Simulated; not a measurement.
# Yb4Cd2Sb4, PBE: a self-consistent calculation at fixed positions

Program: an electronic-structure code (development build), plane waves with its own PAW datasets. The cell is strained, with displaced atoms. It was generated, and needn't be a real material.

## Input

Lengths are in Å, energies in eV and positions fractional. Keys for the starting density, mixing and convergence are left out.

```yaml
crystal:
  lattice:
    - [4.70406, 0.046966, 0.036552]
    - [2.263466, -8.581709, -0.054877]
    - [-0.05681, -0.060293, -7.253304]
  atoms:
    - { symbol: Yb, position: [0.244673, 0.403027, 0.444396] }
    - { symbol: Yb, position: [0.651868, 0.61297, 0.96765] }
    - { symbol: Yb, position: [0.457935, 0.054493, 0.773963] }
    - { symbol: Yb, position: [0.543458, 0.951115, 0.26374] }
    - { symbol: Cd, position: [0.094797, 0.813393, 0.601415] }
    - { symbol: Cd, position: [0.893766, 0.205933, 0.107549] }
    - { symbol: Sb, position: [0.053675, 0.857683, 0.00883] }
    - { symbol: Sb, position: [0.940521, 0.1124, 0.506008] }
    - { symbol: Sb, position: [0.307883, 0.370937, 0.981234] }
    - { symbol: Sb, position: [0.708195, 0.650653, 0.474755] }
kpoints:
  mp_grid: { grid: [4, 2, 3], shift: [0.0, 0.5, 0.5] }
magnetization:
  spin_polarized: false
scf:
  occupations: { method: fermi_dirac }
  lower_state_search: "off"
hamiltonian:
  pseudopotentials: { kind: paw }
  xc: pbe
basis:
  ecutwfc: 420
```

## Result

- Free energy: -97633.6273 eV per cell, -9763.3627 eV per atom (its zero depends on the PAW datasets)
- Energy extrapolated to zero smearing: -97633.5111 eV per cell
- Valence electrons: 196
- k-points at the start of the run: 12
- Spin: not polarised

Electrons near each atom are the smooth valence density's integral over a sphere (radii in Å: Yb 1.40, Cd 1.40, Sb 1.40). The spheres may overlap, only waves up to 11 Å⁻¹ are summed, and the values aren't ionic charges.

| Atom | Electrons |
|---|---|
| Yb 1 | 21.97 |
| Yb 2 | 21.99 |
| Yb 3 | 22.05 |
| Yb 4 | 22.08 |
| Cd 5 | 18.83 |
| Cd 6 | 18.74 |
| Sb 7 | 13.22 |
| Sb 8 | 13.28 |
| Sb 9 | 13.20 |
| Sb 10 | 13.23 |

Long-wave Fourier components of the smooth valence density, as its integral over the cell times exp(-iG·r), in electrons:

| h k l | d, Å | Re | Im |
|---|---|---|---|
| 0 1 0 | 8.603 | 21.3 | 3.33 |
| 0 0 1 | 7.252 | 1.92 | -4.63 |
| 0 1 1 | 5.591 | -13.1 | -0.91 |
| 0 1 -1 | 5.500 | 7.14 | -7.67 |
| 1 0 0 | 4.560 | -7.60 | -1.71 |
| 1 1 0 | 4.513 | -17.5 | 0.12 |
| 0 2 0 | 4.301 | 10.6 | 1.43 |
| 1 0 -1 | 3.894 | -28.2 | 20.5 |
| 1 1 -1 | 3.850 | 13.9 | -22.7 |
| 1 0 1 | 3.827 | -0.04 | 15.6 |
| 1 1 1 | 3.814 | 2.18 | -14.8 |
| 0 2 1 | 3.727 | 13.2 | -10.9 |
| 0 2 -1 | 3.673 | -23.3 | -10.8 |
| 1 -1 0 | 3.673 | 16.2 | 9.37 |

This state isn't known to be the ground state.
